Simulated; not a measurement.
# Li6Ag4Ge6, r2SCAN: a self-consistent calculation at fixed positions

Program: an electronic-structure code (development build), plane waves with its own PAW datasets. The cell is disordered. It was generated, and needn't be a real material.

## Input

Lengths are in Å, energies in eV and positions fractional. Keys for the starting density, mixing and convergence are left out.

```yaml
crystal:
  lattice:
    - [6.623934, -0.72859, -0.799827]
    - [-0.10131, 5.851475, 0.005305]
    - [0.267941, 0.722167, 6.647948]
  atoms:
    - { symbol: Li, position: [0.43018, 0.41269, 0.096637] }
    - { symbol: Li, position: [0.767739, 0.601729, 0.669717] }
    - { symbol: Ag, position: [0.795924, 0.725175, 0.042229] }
    - { symbol: Ag, position: [0.749536, 0.266054, 0.965756] }
    - { symbol: Ag, position: [0.857619, 0.056371, 0.650995] }
    - { symbol: Ag, position: [0.590943, 0.852882, 0.34408] }
    - { symbol: Ge, position: [0.710971, 0.300054, 0.340966] }
    - { symbol: Ge, position: [0.113574, 0.366628, 0.813665] }
    - { symbol: Ge, position: [0.066819, 0.402275, 0.440607] }
    - { symbol: Ge, position: [0.231124, 0.706534, 0.197248] }
    - { symbol: Li, position: [0.120467, 0.788968, 0.834432] }
    - { symbol: Li, position: [0.078147, 0.075716, 0.110837] }
    - { symbol: Li, position: [0.387472, 0.571503, 0.612031] }
    - { symbol: Li, position: [0.489399, 0.942148, 0.808498] }
    - { symbol: Ge, position: [0.978322, 0.800507, 0.403269] }
    - { symbol: Ge, position: [0.389615, 0.158879, 0.480164] }
kpoints:
  mp_grid: { grid: [3, 3, 3], shift: [0.0, 0.0, 0.5] }
magnetization:
  spin_polarized: false
scf:
  occupations: { method: fermi_dirac, width: 0.0108 }
  lower_state_search: "off"
hamiltonian:
  pseudopotentials: { kind: paw }
  xc: r2scan
basis:
  ecutwfc: 500
```

## Result

- Free energy: -57462.1902 eV per cell, -3591.3869 eV per atom (its zero depends on the PAW datasets)
- Energy extrapolated to zero smearing: -57462.1890 eV per cell
- Valence electrons: 178
- k-points at the start of the run: 14
- Spin: not polarised

Electrons near each atom are the smooth valence density's integral over a sphere (radii in Å: Li 1.40, Ag 1.40, Ge 1.40). The spheres may overlap, only waves up to 11 Å⁻¹ are summed, and the values aren't ionic charges.

| Atom | Electrons |
|---|---|
| Li 1 | 2.84 |
| Li 2 | 2.94 |
| Ag 3 | 18.16 |
| Ag 4 | 18.20 |
| Ag 5 | 18.33 |
| Ag 6 | 18.27 |
| Ge 7 | 13.17 |
| Ge 8 | 13.03 |
| Ge 9 | 13.28 |
| Ge 10 | 13.11 |
| Li 11 | 2.92 |
| Li 12 | 3.00 |
| Li 13 | 2.90 |
| Li 14 | 2.73 |
| Ge 15 | 13.20 |
| Ge 16 | 12.92 |

Long-wave Fourier components of the smooth valence density, as its integral over the cell times exp(-iG·r), in electrons:

| h k l | d, Å | Re | Im |
|---|---|---|---|
| 1 0 0 | 6.638 | 21.3 | 33.1 |
| 0 0 1 | 6.633 | -15.7 | -20.2 |
| 0 1 0 | 5.778 | 5.30 | -3.94 |
| 1 0 -1 | 4.887 | 1.31 | -2.78 |
| 1 -1 0 | 4.635 | -15.4 | 16.0 |
| 0 1 1 | 4.585 | 11.6 | 10.5 |
| 1 0 1 | 4.519 | 2.69 | 29.2 |
| 0 1 -1 | 4.160 | -43.8 | 3.98 |
| 1 1 0 | 4.126 | -7.59 | 16.9 |
| 1 -1 -1 | 4.062 | 15.3 | -18.9 |
| 1 -1 1 | 3.582 | -16.9 | 4.12 |
| 1 1 1 | 3.537 | 14.7 | -7.11 |
| 1 1 -1 | 3.470 | 11.7 | -10.5 |
| 2 0 0 | 3.319 | -18.4 | -3.51 |

This state isn't known to be the ground state.
